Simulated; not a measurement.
# W2Fe2O8, r2SCAN: a self-consistent calculation at fixed positions

Program: an electronic-structure code (development build), plane waves with its own PAW datasets. The cell matches entry 1567215 of the Crystallography Open Database, at 1.048 times its volume per atom.

## Input

Lengths are in Å, energies in eV and positions fractional. Keys for the starting density, mixing and convergence are left out.

```yaml
crystal:
  lattice:
    - [4.8105383, 0.0, 0.0]
    - [0.0, 5.83268994, 0.0]
    - [-0.00709101, 0.0, 5.0713716]
  atoms:
    - { symbol: W, position: [0.0, 0.16416, 0.25] }
    - { symbol: W, position: [0.0, 0.83584, 0.75] }
    - { symbol: Fe, position: [0.5, 0.32319, 0.75] }
    - { symbol: Fe, position: [0.5, 0.67681, 0.25] }
    - { symbol: O, position: [0.2167, 0.39683, 0.5833] }
    - { symbol: O, position: [0.7833, 0.39683, 0.9167] }
    - { symbol: O, position: [0.7833, 0.60317, 0.4167] }
    - { symbol: O, position: [0.2167, 0.60317, 0.0833] }
    - { symbol: O, position: [0.2583, 0.22504, 0.09] }
    - { symbol: O, position: [0.7417, 0.22504, 0.41] }
    - { symbol: O, position: [0.7417, 0.77496, 0.91] }
    - { symbol: O, position: [0.2583, 0.77496, 0.59] }
kpoints:
  mp_grid: { grid: [4, 3, 4], shift: [0.5, 0.0, 0.5] }
magnetization:
  spin_polarized: false
scf:
  occupations: { method: fermi_dirac }
  lower_state_search: "off"
hamiltonian:
  pseudopotentials: { kind: paw }
  xc: r2scan
basis:
  ecutwfc: 500
```

## Result

- Free energy: -34289.0016 eV per cell, -2857.4168 eV per atom (its zero depends on the PAW datasets)
- Energy extrapolated to zero smearing: -34288.8690 eV per cell
- Valence electrons: 108
- k-points at the start of the run: 16
- Spin: not polarised

Electrons near each atom are the smooth valence density's integral over a sphere (radii in Å: W 1.40, Fe 1.40, O 0.95). The spheres may overlap, only waves up to 11 Å⁻¹ are summed, and the values aren't ionic charges.

| Atom | Electrons |
|---|---|
| W 1 | 15.06 |
| W 2 | 15.06 |
| Fe 3 | 17.02 |
| Fe 4 | 17.02 |
| O 5 | 5.65 |
| O 6 | 5.65 |
| O 7 | 5.65 |
| O 8 | 5.65 |
| O 9 | 6.19 |
| O 10 | 6.19 |
| O 11 | 6.19 |
| O 12 | 6.19 |

Long-wave Fourier components of the smooth valence density, as the integral over the cell of the density times exp(-iG·r), in electrons:

| h k l | d, Å | Re | Im |
|---|---|---|---|
| 0 1 0 | 5.833 | -15.3 | 0.00 |
| 1 0 0 | 4.811 | -3.13 | 0.00 |
| 0 1 1 | 3.827 | 2.67 | 0.00 |
| 0 1 -1 | 3.827 | -2.67 | 0.00 |
| 1 1 0 | 3.711 | 16.7 | 0.00 |
| 1 -1 0 | 3.711 | 16.7 | 0.00 |
| 1 1 -1 | 2.996 | 25.1 | 0.00 |
| 1 -1 -1 | 2.996 | -25.1 | 0.00 |
| 1 1 1 | 2.993 | -36.8 | 0.00 |
| 1 -1 1 | 2.993 | 36.8 | 0.00 |
| 0 2 0 | 2.916 | -31.9 | 0.00 |
| 0 0 2 | 2.536 | -17.7 | 0.00 |
| 0 2 1 | 2.528 | -36.7 | 0.00 |
| 0 2 -1 | 2.528 | 36.7 | 0.00 |

This state isn't known to be the ground state. Spin polarisation was switched off, and a magnetic state may lie much lower.
